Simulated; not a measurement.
# H2S4, PBE: a self-consistent calculation at fixed positions

Program: an electronic-structure code (development build), plane waves with its own PAW datasets. The cell is a known structure type with other elements put in, then strained and with its atoms displaced. It was generated, and needn't be a real material.

## Input

Lengths are in Å, energies in eV and positions fractional. Keys for the starting density, mixing and convergence are left out.

```yaml
crystal:
  lattice:
    - [2.908559, -0.042255, 0.108744]
    - [-1.490873, 2.556266, 0.003472]
    - [0.429409, 0.263749, 11.629025]
  atoms:
    - { symbol: H, position: [0.269851, 0.637103, 0.239876] }
    - { symbol: H, position: [0.634552, 0.314039, 0.746113] }
    - { symbol: S, position: [0.355372, 0.69434, 0.624758] }
    - { symbol: S, position: [0.698427, 0.336284, 0.12616] }
    - { symbol: S, position: [0.326006, 0.707609, 0.879358] }
    - { symbol: S, position: [0.688374, 0.354535, 0.392991] }
kpoints:
  mp_grid: { grid: [7, 7, 2], shift: [0.5, 0.0, 0.0] }
magnetization:
  spin_polarized: false
scf:
  occupations: { method: fermi_dirac }
  lower_state_search: "off"
hamiltonian:
  pseudopotentials: { kind: paw }
  xc: pbe
basis:
  ecutwfc: 420
```

## Result

- Free energy: -3632.6558 eV per cell, -605.4426 eV per atom (its zero depends on the PAW datasets)
- Energy extrapolated to zero smearing: -3632.5803 eV per cell
- Valence electrons: 26
- k-points at the start of the run: 50
- Spin: not polarised

Electrons near each atom are the smooth valence density's integral over a sphere (radii in Å: H 0.66, S 1.32). The spheres may overlap, only waves up to 11 Å⁻¹ are summed, and the values aren't ionic charges.

| Atom | Electrons |
|---|---|
| H 1 | 0.44 |
| H 2 | 0.44 |
| S 3 | 4.90 |
| S 4 | 4.92 |
| S 5 | 4.89 |
| S 6 | 4.87 |

Long-wave Fourier components of the smooth valence density, as its integral over the cell times exp(-iG·r), in electrons:

| h k l | d, Å | Re | Im |
|---|---|---|---|
| 0 0 1 | 11.595 | -0.32 | 0.33 |
| 0 0 2 | 5.798 | -0.39 | -0.27 |
| 0 0 3 | 3.865 | -0.91 | -0.43 |
| 0 0 4 | 2.899 | -7.99 | 1.53 |
| 1 -1 0 | 2.553 | -4.83 | -0.28 |
| 0 1 0 | 2.532 | -3.50 | 0.35 |
| 1 -1 1 | 2.515 | -3.38 | 0.04 |
| 0 1 1 | 2.499 | -3.12 | 0.82 |
| 1 0 0 | 2.484 | -3.28 | 0.27 |
| 1 0 1 | 2.474 | 3.56 | -1.01 |
| 1 -1 -1 | 2.471 | 2.44 | 0.16 |
| 0 1 -1 | 2.450 | 3.47 | -0.53 |
| 1 0 -1 | 2.387 | -2.67 | 0.42 |
| 1 -1 2 | 2.374 | 0.65 | -0.16 |

This state isn't known to be the ground state.
